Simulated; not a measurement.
# Zn2Nd4Co4, PBE: a self-consistent calculation at fixed positions

Program: an electronic-structure code (development build), plane waves with its own PAW datasets. The cell is a known structure type with other elements put in, then strained and with its atoms displaced. It was generated, and needn't be a real material.

## Input

Lengths are in Å, energies in eV and positions fractional. Keys for the starting density, mixing and convergence are left out.

```yaml
crystal:
  lattice:
    - [7.413125, 0.072104, -0.034097]
    - [0.072104, 7.304927, 0.169322]
    - [-0.01718, 0.085313, 3.680927]
  atoms:
    - { symbol: Zn, position: [0.987436, 0.992032, 0.005871] }
    - { symbol: Zn, position: [0.499472, 0.48625, 0.034514] }
    - { symbol: Nd, position: [0.182155, 0.68184, 0.531928] }
    - { symbol: Nd, position: [0.300615, 0.19084, 0.519044] }
    - { symbol: Nd, position: [0.841314, 0.328476, 0.513758] }
    - { symbol: Nd, position: [0.673175, 0.837888, 0.513287] }
    - { symbol: Co, position: [0.374907, 0.899434, 0.001861] }
    - { symbol: Co, position: [0.11541, 0.380581, 0.027171] }
    - { symbol: Co, position: [0.620128, 0.107433, 0.009517] }
    - { symbol: Co, position: [0.894136, 0.610125, 0.00788] }
kpoints:
  mp_grid: { grid: [3, 3, 5], shift: [0.5, 0.0, 0.0] }
magnetization:
  spin_polarized: false
scf:
  occupations: { method: fermi_dirac }
  lower_state_search: "off"
hamiltonian:
  pseudopotentials: { kind: paw }
  xc: pbe
basis:
  ecutwfc: 420
```

## Result

- Free energy: -56462.3854 eV per cell, -5646.2385 eV per atom (its zero depends on the PAW datasets)
- Energy extrapolated to zero smearing: -56461.3816 eV per cell
- Valence electrons: 148
- k-points at the start of the run: 23
- Spin: not polarised

Electrons near each atom are the smooth valence density's integral over a sphere (radii in Å: Zn 1.40, Nd 1.40, Co 1.39). The spheres may overlap, only waves up to 11 Å⁻¹ are summed, and the values aren't ionic charges.

| Atom | Electrons |
|---|---|
| Zn 1 | 11.17 |
| Zn 2 | 11.11 |
| Nd 3 | 11.63 |
| Nd 4 | 11.69 |
| Nd 5 | 11.65 |
| Nd 6 | 11.65 |
| Co 7 | 16.65 |
| Co 8 | 16.85 |
| Co 9 | 16.64 |
| Co 10 | 16.69 |

Long-wave Fourier components of the smooth valence density, as its integral over the cell times exp(-iG·r), in electrons:

| h k l | d, Å | Re | Im |
|---|---|---|---|
| 1 0 0 | 7.412 | 3.77 | -1.89 |
| 0 1 0 | 7.298 | 1.42 | -2.29 |
| 1 1 0 | 5.253 | -23.3 | 1.22 |
| 1 -1 0 | 5.149 | -21.6 | 1.81 |
| 2 0 0 | 3.706 | 4.28 | 0.69 |
| 0 0 1 | 3.678 | 41.2 | -2.38 |
| 0 2 0 | 3.649 | 9.75 | 4.85 |
| 0 1 1 | 3.348 | -0.71 | 2.01 |
| 2 1 0 | 3.331 | -17.1 | -0.75 |
| 1 0 -1 | 3.308 | -0.36 | 0.24 |
| 1 2 0 | 3.300 | 10.6 | 2.99 |
| 1 0 1 | 3.281 | 0.56 | 1.16 |
| 2 -1 0 | 3.278 | 9.26 | -1.33 |
| 1 -2 0 | 3.248 | -17.1 | 4.85 |

This state isn't known to be the ground state.
